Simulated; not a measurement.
# Mn2Au2Bi2, r2SCAN: a self-consistent calculation at fixed positions

Program: an electronic-structure code (development build), plane waves with its own PAW datasets. The cell is a known structure type with other elements put in, at an estimated volume. It was generated, and needn't be a real material.

## Input

Lengths are in Å, energies in eV and positions fractional. Keys for the starting density, mixing and convergence are left out.

```yaml
crystal:
  lattice:
    - [2.181041, 3.777673, 0.0]
    - [-2.181041, 3.777673, 0.0]
    - [0.0, 0.0, 7.893595]
  atoms:
    - { symbol: Mn, position: [0.3333, 0.3334, 0.25] }
    - { symbol: Mn, position: [0.6666, 0.6667, 0.75] }
    - { symbol: Au, position: [0.0, 0.0, 0.0] }
    - { symbol: Au, position: [0.0, 0.0, 0.5] }
    - { symbol: Bi, position: [0.3333, 0.3334, 0.75] }
    - { symbol: Bi, position: [0.6666, 0.6667, 0.25] }
kpoints:
  mp_grid: { grid: [5, 5, 3], shift: [0.0, 0.0, 0.5] }
magnetization:
  spin_polarized: false
scf:
  occupations: { method: gaussian, width: 0.0233 }
  lower_state_search: "off"
hamiltonian:
  pseudopotentials: { kind: paw }
  xc: r2scan
basis:
  ecutwfc: 500
```

## Result

- Free energy: -58950.1423 eV per cell, -9825.0237 eV per atom (its zero depends on the PAW datasets)
- Energy extrapolated to zero smearing: -58950.1419 eV per cell
- Valence electrons: 98
- k-points at the start of the run: 18
- Spin: not polarised

Electrons near each atom are the smooth valence density's integral over a sphere (radii in Å: Mn 1.40, Au 1.40, Bi 1.40). The spheres may overlap, only waves up to 11 Å⁻¹ are summed, and the values aren't ionic charges.

| Atom | Electrons |
|---|---|
| Mn 1 | 14.47 |
| Mn 2 | 14.47 |
| Au 3 | 17.71 |
| Au 4 | 17.71 |
| Bi 5 | 13.02 |
| Bi 6 | 13.02 |

Long-wave Fourier components of the smooth valence density, as its integral over the cell times exp(-iG·r), in electrons:

| h k l | d, Å | Re | Im |
|---|---|---|---|
| 0 0 2 | 3.947 | -15.6 | 0.00 |
| 0 1 0 | 3.778 | 6.30 | 0.01 |
| 1 0 0 | 3.778 | 6.30 | -0.01 |
| 1 1 0 | 3.778 | 6.32 | 0.00 |
| 0 1 1 | 3.408 | -3.91 | 0.00 |
| 0 1 -1 | 3.408 | 3.91 | 0.00 |
| 1 0 1 | 3.408 | -3.91 | 0.00 |
| 1 0 -1 | 3.408 | 3.91 | 0.00 |
| 1 1 1 | 3.408 | 3.91 | 0.00 |
| 1 1 -1 | 3.408 | -3.91 | 0.00 |
| 0 1 2 | 2.729 | 38.4 | -0.01 |
| 0 1 -2 | 2.729 | 38.4 | -0.01 |
| 1 0 2 | 2.729 | 38.4 | 0.01 |
| 1 0 -2 | 2.729 | 38.4 | 0.01 |

This state isn't known to be the ground state.
